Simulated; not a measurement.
# Bi2Fe2O6, r2SCAN: a self-consistent calculation at fixed positions

Program: an electronic-structure code (development build), plane waves with its own PAW datasets. The cell matches entry 2102915 of the Crystallography Open Database, at 0.972 times its volume per atom.

## Input

Lengths are in Å, energies in eV and positions fractional. Keys for the starting density, mixing and convergence are left out.

```yaml
crystal:
  lattice:
    - [2.77354162, 1.60130945, 4.60380057]
    - [-2.77354162, 1.60130945, 4.60380057]
    - [0.0, -3.2026189, 4.60380057]
  atoms:
    - { symbol: Bi, position: [0.0, 0.0, 0.0] }
    - { symbol: Bi, position: [0.5, 0.5, 0.5] }
    - { symbol: Fe, position: [0.22153, 0.22153, 0.22153] }
    - { symbol: Fe, position: [0.72153, 0.72153, 0.72153] }
    - { symbol: O, position: [0.40139, 0.52219, 0.93599] }
    - { symbol: O, position: [0.93599, 0.40139, 0.52219] }
    - { symbol: O, position: [0.52219, 0.93599, 0.40139] }
    - { symbol: O, position: [0.43599, 0.02219, 0.90139] }
    - { symbol: O, position: [0.02219, 0.90139, 0.43599] }
    - { symbol: O, position: [0.90139, 0.43599, 0.02219] }
kpoints:
  mp_grid: { grid: [4, 4, 4], shift: [0.0, 0.0, 0.0] }
magnetization:
  spin_polarized: false
scf:
  occupations: { method: fermi_dirac }
  lower_state_search: "off"
hamiltonian:
  pseudopotentials: { kind: paw }
  xc: r2scan
basis:
  ecutwfc: 500
```

## Result

- Free energy: -37201.0928 eV per cell, -3720.1093 eV per atom (its zero depends on the PAW datasets)
- Energy extrapolated to zero smearing: -37200.9471 eV per cell
- Valence electrons: 98
- k-points at the start of the run: 13
- Spin: not polarised

Electrons near each atom are the smooth valence density's integral over a sphere (radii in Å: Bi 1.40, Fe 1.40, O 0.95). The spheres may overlap, only waves up to 11 Å⁻¹ are summed, and the values aren't ionic charges.

| Atom | Electrons |
|---|---|
| Bi 1 | 12.61 |
| Bi 2 | 12.61 |
| Fe 3 | 16.16 |
| Fe 4 | 16.16 |
| O 5 | 5.68 |
| O 6 | 5.68 |
| O 7 | 5.68 |
| O 8 | 5.68 |
| O 9 | 5.68 |
| O 10 | 5.68 |

Long-wave Fourier components of the smooth valence density, as its integral over the cell times exp(-iG·r), in electrons:

| h k l | d, Å | Re | Im |
|---|---|---|---|
| 0 1 1 | 3.944 | -10.4 | -15.6 |
| 1 0 1 | 3.944 | -10.4 | -15.6 |
| 1 1 0 | 3.944 | -10.4 | -15.6 |
| 1 1 2 | 2.804 | 26.5 | 8.24 |
| 1 2 1 | 2.804 | 26.5 | 8.24 |
| 2 1 1 | 2.804 | 26.5 | 8.24 |
| 0 1 -1 | 2.773 | 26.6 | 0.00 |
| 1 0 -1 | 2.773 | 26.6 | 0.00 |
| 1 -1 0 | 2.773 | 26.6 | 0.00 |
| 0 1 2 | 2.376 | -8.20 | 6.68 |
| 0 2 1 | 2.376 | 8.20 | -6.68 |
| 1 0 2 | 2.376 | 8.20 | -6.68 |
| 2 0 1 | 2.376 | -8.20 | 6.68 |
| 1 2 0 | 2.376 | -8.20 | 6.68 |

This state isn't known to be the ground state.
